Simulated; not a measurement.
# HSnGaCa, r2SCAN: a self-consistent calculation at fixed positions

Program: an electronic-structure code (development build), plane waves with its own PAW datasets. The cell is a known structure type with other elements put in, at an estimated volume, with no exact symmetry. It was generated, and needn't be a real material.

## Input

Lengths are in Å, energies in eV and positions fractional. Keys for the starting density, mixing and convergence are left out.

```yaml
crystal:
  lattice:
    - [2.17691135, 3.82056648, -0.01988593]
    - [-2.22615714, 3.84899845, -0.13603608]
    - [0.13158439, -0.10198392, 5.27641998]
  atoms:
    - { symbol: H, position: [0.665385, 0.669359, 0.974613] }
    - { symbol: Sn, position: [0.332121, 0.328533, 0.452158] }
    - { symbol: Ga, position: [0.664295, 0.654623, 0.612092] }
    - { symbol: Ca, position: [0.001523, 0.996821, 0.994146] }
kpoints:
  mp_grid: { grid: [5, 5, 4], shift: [0.0, 0.0, 0.5] }
magnetization:
  spin_polarized: false
scf:
  occupations: { method: fermi_dirac, width: 0.0874 }
  lower_state_search: "off"
hamiltonian:
  pseudopotentials: { kind: paw }
  xc: r2scan
basis:
  ecutwfc: 500
```

## Result

- Free energy: -11668.1344 eV per cell, -2917.0336 eV per atom (its zero depends on the PAW datasets)
- Energy extrapolated to zero smearing: -11668.1316 eV per cell
- Valence electrons: 38
- k-points at the start of the run: 50
- Spin: not polarised

Electrons near each atom are the smooth valence density's integral over a sphere (radii in Å: H 0.66, Sn 1.40, Ga 1.40, Ca 1.40). The spheres may overlap, only waves up to 11 Å⁻¹ are summed, and the values aren't ionic charges.

| Atom | Electrons |
|---|---|
| H 1 | 0.62 |
| Sn 2 | 12.35 |
| Ga 3 | 12.09 |
| Ca 4 | 8.31 |

Long-wave Fourier components of the smooth valence density, as its integral over the cell times exp(-iG·r), in electrons:

| h k l | d, Å | Re | Im |
|---|---|---|---|
| 0 0 1 | 5.268 | -10.9 | 4.37 |
| 0 1 0 | 3.834 | -4.25 | 0.61 |
| 1 1 0 | 3.832 | -3.42 | -1.58 |
| 1 0 0 | 3.796 | -3.96 | 0.86 |
| 0 1 -1 | 3.199 | 20.8 | 4.14 |
| 1 1 -1 | 3.159 | 4.97 | -0.01 |
| 1 0 1 | 3.116 | 5.49 | -0.15 |
| 1 0 -1 | 3.045 | 20.0 | 3.08 |
| 1 1 1 | 3.043 | 19.9 | -1.90 |
| 0 1 1 | 3.010 | 5.66 | -0.12 |
| 0 0 2 | 2.634 | 12.9 | -3.74 |
| 0 1 -2 | 2.239 | -8.03 | -5.57 |
| 1 2 0 | 2.220 | 17.9 | 1.75 |
| 1 1 -2 | 2.212 | 10.2 | 1.05 |

This state isn't known to be the ground state.
